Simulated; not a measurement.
# Ag2FeSiS4, PBE +U with spin-orbit coupling: a self-consistent calculation at fixed positions

Program: an electronic-structure code (development build), plane waves with its own PAW datasets. The cell is a known structure type with other elements put in, then strained and with its atoms displaced. It was generated, and needn't be a real material.

## Input

Lengths are in Å, energies in eV and positions fractional. Keys for the starting density, mixing and convergence are left out.

```yaml
crystal:
  lattice:
    - [0.004703, 5.493187, -0.061289]
    - [5.562306, 0.004703, -0.033078]
    - [2.816148, 2.809429, -5.493824]
  atoms:
    - { symbol: Ag, position: [0.77054, 0.240195, 0.476343] }
    - { symbol: Ag, position: [0.25608, 0.749189, 0.510184] }
    - { symbol: Fe, position: [0.996055, 0.99744, 0.011951], spin: 4, spin_axis: [0.41519, 0.4142, -0.80997] }
    - { symbol: Si, position: [0.520532, 0.524008, 0.98913] }
    - { symbol: S, position: [0.148486, 0.150673, 0.236485] }
    - { symbol: S, position: [0.839695, 0.362931, 0.751975] }
    - { symbol: S, position: [0.619618, 0.618375, 0.250546] }
    - { symbol: S, position: [0.365762, 0.872793, 0.761441] }
kpoints:
  mp_grid: { grid: [4, 4, 4], shift: [0.5, 0.5, 0.0] }
magnetization:
  noncollinear: true
  spin_orbit: true
scf:
  occupations: { method: fermi_dirac }
hamiltonian:
  pseudopotentials: { kind: paw_fr }
  xc: pbe
  hubbard:
    projectors: all-electron-ortho-atomic
    sites: [{ species: Fe, l: d, u_eff: 3.38 }]
basis:
  ecutwfc: 420
```

## Result

- Free energy: -23911.0427 eV per cell, -2988.8803 eV per atom (its zero depends on the PAW datasets)
- Energy extrapolated to zero smearing: -23911.0418 eV per cell
- Valence electrons: 82
- k-points at the start of the run: 64
- Spin: spinor wavefunctions
- Total spin moment of the cell: about (2.7, 2.9, 0.2) μB

Electrons near each atom are the smooth valence density's integral over a sphere (radii in Å: Ag 1.40, Fe 1.40, Si 1.40, S 1.32). The spheres may overlap, only waves up to 11 Å⁻¹ are summed, and the values aren't ionic charges. The spin moments are the program's own, under a smooth weight round each atom that overlaps its neighbours', so an atom can show some of a neighbour's spin and they needn't add up to the total.

| Atom | Electrons | Spin moment (x, y, z), μB |
|---|---|---|
| Ag 1 | 18.38 | 0.02, 0.03, 0.00 |
| Ag 2 | 18.23 | 0.02, 0.02, 0.00 |
| Fe 3 | 15.18 | 2.22, 2.43, 0.17 |
| Si 4 | 3.29 | 0.01, 0.02, 0.00 |
| S 5 | 5.53 | 0.04, 0.04, 0.00 |
| S 6 | 5.42 | 0.04, 0.04, 0.00 |
| S 7 | 5.49 | 0.04, 0.05, 0.00 |
| S 8 | 5.49 | 0.05, 0.05, 0.00 |

Eigenvalues of the Hubbard occupation matrices (spin and orbital together):

- Fe 3 3d: 0.08 0.09 0.09 0.19 0.96 0.99 0.99 0.99 0.99 1.00

Long-wave Fourier components of the smooth valence density, as its integral over the cell times exp(-iG·r), in electrons:

| h k l | d, Å | Re | Im |
|---|---|---|---|
| 0 0 1 | 5.445 | -15.5 | -2.27 |
| 0 1 1 | 4.978 | 7.12 | -0.23 |
| 1 0 1 | 4.948 | 12.4 | -1.10 |
| 0 1 0 | 4.930 | 11.9 | -0.20 |
| 1 0 0 | 4.861 | 11.7 | 0.37 |
| 1 1 1 | 3.911 | -15.1 | 1.06 |
| 1 -1 0 | 3.905 | -14.8 | 2.89 |
| 1 1 2 | 3.214 | 38.3 | 11.1 |
| 1 -1 1 | 3.185 | 39.5 | -14.2 |
| 1 -1 -1 | 3.162 | 37.5 | 8.20 |
| 1 1 0 | 3.141 | 38.9 | -12.1 |
| 1 0 2 | 3.060 | 6.69 | -1.94 |
| 0 1 2 | 3.057 | 16.2 | -0.34 |
| 0 1 -1 | 3.024 | 12.8 | 0.62 |

This state isn't known to be the ground state.
